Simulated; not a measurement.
# Pb2Ag2Br2O2, a composed functional: a self-consistent calculation at fixed positions

Program: an electronic-structure code (development build), plane waves with its own PAW datasets. The cell is strained, with displaced atoms. It was generated, and needn't be a real material.

## Input

Lengths are in Å, energies in eV and positions fractional. Keys for the starting density, mixing and convergence are left out.

```yaml
crystal:
  lattice:
    - [3.853752, 0.077347, 0.044707]
    - [0.077347, 3.978602, -0.045369]
    - [0.124318, -0.126159, 10.411531]
  atoms:
    - { symbol: Pb, position: [0.269732, 0.214326, 0.901569] }
    - { symbol: Pb, position: [0.77527, 0.79378, 0.129675] }
    - { symbol: Ag, position: [0.288483, 0.282638, 0.341136] }
    - { symbol: Ag, position: [0.725589, 0.726529, 0.645228] }
    - { symbol: Br, position: [0.302878, 0.250001, 0.615321] }
    - { symbol: Br, position: [0.771558, 0.695149, 0.389224] }
    - { symbol: O, position: [0.782276, 0.303433, 0.006495] }
    - { symbol: O, position: [0.208673, 0.673291, 0.987121] }
kpoints:
  mp_grid: { grid: [5, 5, 2], shift: [0.5, 0.0, 0.0] }
magnetization:
  spin_polarized: false
scf:
  occupations: { method: fermi_dirac }
  lower_state_search: "off"
hamiltonian:
  pseudopotentials: { kind: paw }
  xc: { exchange: rpbe, correlation: lyp }
basis:
  ecutwfc: 420
```

## Result

- Free energy: -45717.9769 eV per cell, -5714.7471 eV per atom (its zero depends on the PAW datasets)
- Energy extrapolated to zero smearing: -45717.9614 eV per cell
- Valence electrons: 92
- k-points at the start of the run: 26
- Spin: not polarised

Electrons near each atom are the smooth valence density's integral over a sphere (radii in Å: Pb 1.40, Ag 1.40, Br 1.40, O 0.95). The spheres may overlap, only waves up to 11 Å⁻¹ are summed, and the values aren't ionic charges.

| Atom | Electrons |
|---|---|
| Pb 1 | 12.25 |
| Pb 2 | 12.03 |
| Ag 3 | 18.01 |
| Ag 4 | 18.01 |
| Br 5 | 6.23 |
| Br 6 | 6.30 |
| O 7 | 5.68 |
| O 8 | 5.72 |

Long-wave Fourier components of the smooth valence density, as its integral over the cell times exp(-iG·r), in electrons:

| h k l | d, Å | Re | Im |
|---|---|---|---|
| 0 0 1 | 10.407 | 0.56 | -2.42 |
| 0 0 2 | 5.204 | 4.67 | -1.07 |
| 0 1 0 | 3.975 | -5.98 | -0.55 |
| 1 0 0 | 3.851 | -3.97 | 0.45 |
| 0 1 -1 | 3.744 | 10.4 | -3.41 |
| 0 1 1 | 3.684 | -3.93 | -1.51 |
| 1 0 1 | 3.640 | 0.35 | -4.03 |
| 1 0 -1 | 3.583 | 11.7 | -0.78 |
| 0 0 3 | 3.469 | 30.9 | 6.64 |
| 0 1 -2 | 3.197 | -34.2 | 1.23 |
| 1 0 2 | 3.132 | 37.8 | -2.19 |
| 0 1 2 | 3.123 | 29.9 | -3.27 |
| 1 0 -2 | 3.060 | -30.3 | 0.85 |
| 1 1 0 | 2.823 | -33.8 | 4.88 |

This state isn't known to be the ground state.
